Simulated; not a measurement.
# CeN, r2SCAN +U with spin-orbit coupling: a self-consistent calculation at fixed positions

Program: an electronic-structure code (development build), plane waves with its own PAW datasets. The cell is a known structure type with other elements put in, at an estimated volume, with no exact symmetry. It was generated, and needn't be a real material.

## Input

Lengths are in Å, energies in eV and positions fractional. Keys for the starting density, mixing and convergence are left out.

```yaml
crystal:
  lattice:
    - [0.0, 2.56496872, 2.56496872]
    - [2.56496872, 0.0, 2.56496872]
    - [2.56496872, 2.56496872, 0.0]
  atoms:
    - { symbol: Ce, position: [0.99235298, 0.986859074, 0.016644928] }
    - { symbol: "N", position: [0.495252808, 0.474966236, 0.511363909] }
kpoints:
  mp_grid: { grid: [6, 6, 6], shift: [0.0, 0.0, 0.0] }
magnetization:
  noncollinear: true
  spin_orbit: true
scf:
  occupations: { method: gaussian, width: 0.0105 }
hamiltonian:
  pseudopotentials: { kind: paw_fr }
  xc: r2scan
  hubbard:
    projectors: all-electron-ortho-atomic
    sites: [{ species: Ce, l: f, u_eff: 5.1 }]
basis:
  ecutwfc: 500
```

## Result

- Free energy: -6961.2661 eV per cell, -3480.6331 eV per atom (its zero depends on the PAW datasets)
- Energy extrapolated to zero smearing: -6961.2659 eV per cell
- Valence electrons: 17
- k-points at the start of the run: 112
- Spin: spinor wavefunctions, with every site's spin moment under 0.01 μB

Electrons near each atom are the smooth valence density's integral over a sphere (radii in Å: Ce 1.40, N 1.02). The spheres may overlap, only waves up to 11 Å⁻¹ are summed, and the values aren't ionic charges.

| Atom | Electrons |
|---|---|
| Ce 1 | 9.27 |
| N 2 | 4.81 |

Eigenvalues of the Hubbard occupation matrices (spin and orbital together):

- Ce 1 4f: 0.01 0.01 0.01 0.01 0.01 0.01 0.04 0.04 0.05 0.05 0.05 0.05 0.18 0.18

Long-wave Fourier components of the smooth valence density, as the integral over the cell of the density times exp(-iG·r), in electrons:

| h k l | d, Å | Re | Im |
|---|---|---|---|
| 0 0 1 | 2.962 | 0.87 | -0.21 |
| 0 1 0 | 2.962 | 0.91 | -0.19 |
| 1 0 0 | 2.962 | 0.88 | 0.11 |
| 1 1 1 | 2.962 | 0.90 | -0.29 |
| 0 1 1 | 2.565 | 6.22 | 0.19 |
| 1 0 1 | 2.565 | 6.23 | -0.31 |
| 1 1 0 | 2.565 | 6.15 | 0.98 |
| 0 1 -1 | 1.814 | 2.33 | 0.51 |
| 1 0 -1 | 1.814 | 2.36 | 0.28 |
| 1 1 2 | 1.814 | 2.38 | 0.02 |
| 1 -1 0 | 1.814 | 2.37 | -0.24 |
| 1 2 1 | 1.814 | 2.32 | 0.53 |
| 2 1 1 | 1.814 | 2.36 | 0.29 |
| 0 1 2 | 1.547 | -1.18 | -0.01 |

A later search on this cell and these settings reached a lower state, so the state above isn't the ground state. An open f shell has many self-consistent states, and a run often ends in a higher one.
